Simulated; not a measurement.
# P8O6, PBE: a self-consistent calculation at fixed positions

Program: an electronic-structure code (development build), plane waves with its own PAW datasets. The cell is a known structure type with other elements put in, at an estimated volume. It was generated, and needn't be a real material.

## Input

Lengths are in Å, energies in eV and positions fractional. Keys for the starting density, mixing and convergence are left out.

```yaml
crystal:
  lattice:
    - [-3.609386, 3.609386, 3.609386]
    - [3.609386, -3.609386, 3.609386]
    - [3.609386, 3.609386, -3.609386]
  atoms:
    - { symbol: P, position: [0.166, 0.166, 0.166] }
    - { symbol: P, position: [0.834, 0.5, 0.0] }
    - { symbol: P, position: [0.5, 0.0, 0.334] }
    - { symbol: P, position: [0.0, 0.834, 0.5] }
    - { symbol: P, position: [0.334, 0.5, 0.0] }
    - { symbol: P, position: [0.666, 0.666, 0.666] }
    - { symbol: P, position: [0.0, 0.334, 0.5] }
    - { symbol: P, position: [0.5, 0.0, 0.834] }
    - { symbol: O, position: [0.25, 0.625, 0.375] }
    - { symbol: O, position: [0.375, 0.25, 0.625] }
    - { symbol: O, position: [0.75, 0.875, 0.125] }
    - { symbol: O, position: [0.125, 0.75, 0.875] }
    - { symbol: O, position: [0.625, 0.375, 0.25] }
    - { symbol: O, position: [0.875, 0.125, 0.75] }
kpoints:
  mp_grid: { grid: [4, 4, 4], shift: [0.0, 0.0, 0.0] }
magnetization:
  spin_polarized: false
scf:
  occupations: { method: fermi_dirac }
  lower_state_search: "off"
hamiltonian:
  pseudopotentials: { kind: paw }
  xc: pbe
basis:
  ecutwfc: 420
```

## Result

- Free energy: -9425.2914 eV per cell, -673.2351 eV per atom (its zero depends on the PAW datasets)
- Energy extrapolated to zero smearing: -9425.1721 eV per cell
- Valence electrons: 76
- k-points at the start of the run: 8
- Spin: not polarised

Electrons near each atom are the smooth valence density's integral over a sphere (radii in Å: P 1.39, O 0.95). The spheres may overlap, only waves up to 11 Å⁻¹ are summed, and the values aren't ionic charges.

| Atom | Electrons |
|---|---|
| P 1 | 3.93 |
| P 2 | 3.93 |
| P 3 | 3.93 |
| P 4 | 3.93 |
| P 5 | 3.93 |
| P 6 | 3.93 |
| P 7 | 3.93 |
| P 8 | 3.93 |
| O 9 | 5.39 |
| O 10 | 5.39 |
| O 11 | 5.39 |
| O 12 | 5.39 |
| O 13 | 5.39 |
| O 14 | 5.39 |

Long-wave Fourier components of the smooth valence density, as its integral over the cell times exp(-iG·r), in electrons:

| h k l | d, Å | Re | Im |
|---|---|---|---|
| 0 1 1 | 2.947 | 4.00 | 9.49 |
| 0 1 -2 | 2.947 | 4.00 | 9.49 |
| 0 2 -1 | 2.947 | -4.00 | 9.49 |
| 1 0 1 | 2.947 | 4.00 | 9.49 |
| 1 0 -2 | 2.947 | -4.00 | -9.49 |
| 1 1 0 | 2.947 | 4.00 | 9.49 |
| 1 1 -2 | 2.947 | -4.00 | -9.49 |
| 1 -2 0 | 2.947 | 4.00 | 9.49 |
| 1 -2 1 | 2.947 | -4.00 | -9.49 |
| 2 0 -1 | 2.947 | 4.00 | -9.49 |
| 2 -1 0 | 2.947 | -4.00 | 9.49 |
| 2 -1 -1 | 2.947 | -4.00 | 9.49 |
| 0 0 2 | 2.552 | -5.90 | 0.00 |
| 0 2 0 | 2.552 | -5.90 | 0.00 |

This state isn't known to be the ground state.
